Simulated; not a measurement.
# Sr2TaO6, a composed functional: a self-consistent calculation at fixed positions

Program: an electronic-structure code (development build), plane waves with its own PAW datasets. The cell is a crystal's, with a point defect. It was generated, and needn't be a real material.

## Input

Lengths are in Å, energies in eV and positions fractional. Keys for the starting density, mixing and convergence are left out.

```yaml
crystal:
  lattice:
    - [-0.024406, 5.380559, -0.028933]
    - [5.405821, -0.024406, -0.0335]
    - [2.714426, 2.698561, -3.829209]
  atoms:
    - { symbol: Sr, position: [0.743728, 0.24768, 0.507446] }
    - { symbol: Sr, position: [0.239664, 0.753024, 0.516235] }
    - { symbol: Ta, position: [0.481133, 0.50217, 0.999778] }
    - { symbol: O, position: [0.25625, 0.244667, 0.492605] }
    - { symbol: O, position: [0.752176, 0.746769, 0.488611] }
    - { symbol: O, position: [0.236379, 0.265794, 0.996325] }
    - { symbol: O, position: [0.262329, 0.775868, 0.001253] }
    - { symbol: O, position: [0.780234, 0.740092, 0.979288] }
    - { symbol: O, position: [0.725609, 0.227849, 0.004775] }
kpoints:
  mp_grid: { grid: [4, 4, 5], shift: [0.5, 0.5, 0.0] }
magnetization:
  spin_polarized: false
scf:
  occupations: { method: fermi_dirac }
  lower_state_search: "off"
hamiltonian:
  pseudopotentials: { kind: paw }
  xc: { exchange: slater, correlation: pbe }
basis:
  ecutwfc: 420
```

## Result

- Free energy: -19688.4039 eV per cell, -2187.6004 eV per atom (its zero depends on the PAW datasets)
- Energy extrapolated to zero smearing: -19688.2407 eV per cell
- Valence electrons: 69
- k-points at the start of the run: 40
- Spin: not polarised

Electrons near each atom are the smooth valence density's integral over a sphere (radii in Å: Sr 1.40, Ta 1.40, O 0.95). The spheres may overlap, only waves up to 11 Å⁻¹ are summed, and the values aren't ionic charges.

| Atom | Electrons |
|---|---|
| Sr 1 | 8.12 |
| Sr 2 | 8.14 |
| Ta 3 | 12.84 |
| O 4 | 5.57 |
| O 5 | 5.51 |
| O 6 | 5.61 |
| O 7 | 5.57 |
| O 8 | 5.50 |
| O 9 | 5.50 |

Long-wave Fourier components of the smooth valence density, as its integral over the cell times exp(-iG·r), in electrons:

| h k l | d, Å | Re | Im |
|---|---|---|---|
| 0 1 1 | 4.430 | -9.48 | 0.03 |
| 1 0 1 | 4.413 | -8.67 | -1.08 |
| 0 1 0 | 4.378 | -7.92 | 0.11 |
| 1 0 0 | 4.368 | -8.60 | -1.20 |
| 1 -1 0 | 3.831 | 6.01 | -0.93 |
| 0 0 1 | 3.798 | 6.33 | 0.89 |
| 1 1 1 | 3.796 | 5.92 | 1.76 |
| 1 1 2 | 2.707 | 5.46 | -1.92 |
| 0 2 1 | 2.703 | 6.11 | 0.15 |
| 1 -1 -1 | 2.699 | 5.24 | 1.29 |
| 1 -1 1 | 2.695 | 5.47 | 0.67 |
| 2 0 1 | 2.690 | 5.85 | 1.42 |
| 1 1 0 | 2.663 | 5.16 | 1.76 |
| 1 -2 -1 | 2.313 | -7.78 | -0.42 |

This state isn't known to be the ground state.
